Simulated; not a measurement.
# S2B4W4, a composed functional: a self-consistent calculation at fixed positions

Program: an electronic-structure code (development build), plane waves with its own PAW datasets. The cell is a known structure type with other elements put in, at an estimated volume. It was generated, and needn't be a real material.

## Input

Lengths are in Å, energies in eV and positions fractional. Keys for the starting density, mixing and convergence are left out.

```yaml
crystal:
  lattice:
    - [5.981153, 0.0, 0.0]
    - [0.0, 5.981153, 0.0]
    - [0.0, 0.0, 3.266582]
  atoms:
    - { symbol: S, position: [0.0, 0.0, 0.0] }
    - { symbol: S, position: [0.5, 0.5, 0.0] }
    - { symbol: B, position: [0.39, 0.89, 0.0] }
    - { symbol: B, position: [0.11, 0.39, 0.0] }
    - { symbol: B, position: [0.61, 0.11, 0.0] }
    - { symbol: B, position: [0.89, 0.61, 0.0] }
    - { symbol: W, position: [0.18, 0.68, 0.5] }
    - { symbol: W, position: [0.32, 0.18, 0.5] }
    - { symbol: W, position: [0.82, 0.32, 0.5] }
    - { symbol: W, position: [0.68, 0.82, 0.5] }
kpoints:
  mp_grid: { grid: [2, 2, 4], shift: [0, 0, 0] }
magnetization:
  spin_polarized: false
scf:
  occupations: { method: fermi_dirac }
hamiltonian:
  pseudopotentials: { kind: paw }
  xc: { exchange: pbesol, correlation: pbesol, exx: { coeff: 0.085 } }
basis:
  ecutwfc: 420
```

## Result

The hybrid ran on the mesh above. Its free energy and density were then corrected to a 3×3×6 mesh, by adding the change that a PBEsol run showed between the two meshes.

- Free energy: -43455.2715 eV per cell, -4345.5271 eV per atom (its zero depends on the PAW datasets)
- Valence electrons: 80
- k-points at the start of the run: 9
- Spin: not polarised

Electrons near each atom are the smooth valence density's integral over a sphere (radii in Å: S 1.32, B 1.15, W 1.40). The spheres may overlap, only waves up to 11 Å⁻¹ are summed, and the values aren't ionic charges.

| Atom | Electrons |
|---|---|
| S 1 | 5.49 |
| S 2 | 5.49 |
| B 3 | 3.02 |
| B 4 | 3.02 |
| B 5 | 3.02 |
| B 6 | 3.02 |
| W 7 | 12.53 |
| W 8 | 12.53 |
| W 9 | 12.53 |
| W 10 | 12.53 |

Long-wave Fourier components of the smooth valence density, as its integral over the cell times exp(-iG·r), in electrons:

| h k l | d, Å | Re | Im |
|---|---|---|---|
| 1 1 0 | 4.229 | -4.25 | 0.00 |
| 1 -1 0 | 4.229 | -4.25 | 0.00 |
| 0 0 1 | 3.267 | -20.2 | 0.00 |
| 0 2 0 | 2.991 | -12.5 | 0.00 |
| 2 0 0 | 2.991 | -12.5 | 0.00 |
| 1 2 0 | 2.675 | -14.8 | 0.00 |
| 1 -2 0 | 2.675 | 14.8 | 0.00 |
| 2 1 0 | 2.675 | 14.8 | 0.00 |
| 2 -1 0 | 2.675 | -14.8 | 0.00 |
| 1 1 1 | 2.585 | 5.64 | 0.00 |
| 1 1 -1 | 2.585 | 5.64 | 0.00 |
| 1 -1 1 | 2.585 | 5.64 | 0.00 |
| 1 -1 -1 | 2.585 | 5.64 | 0.00 |
| 0 2 1 | 2.206 | 14.7 | 0.00 |

This state isn't known to be the ground state.
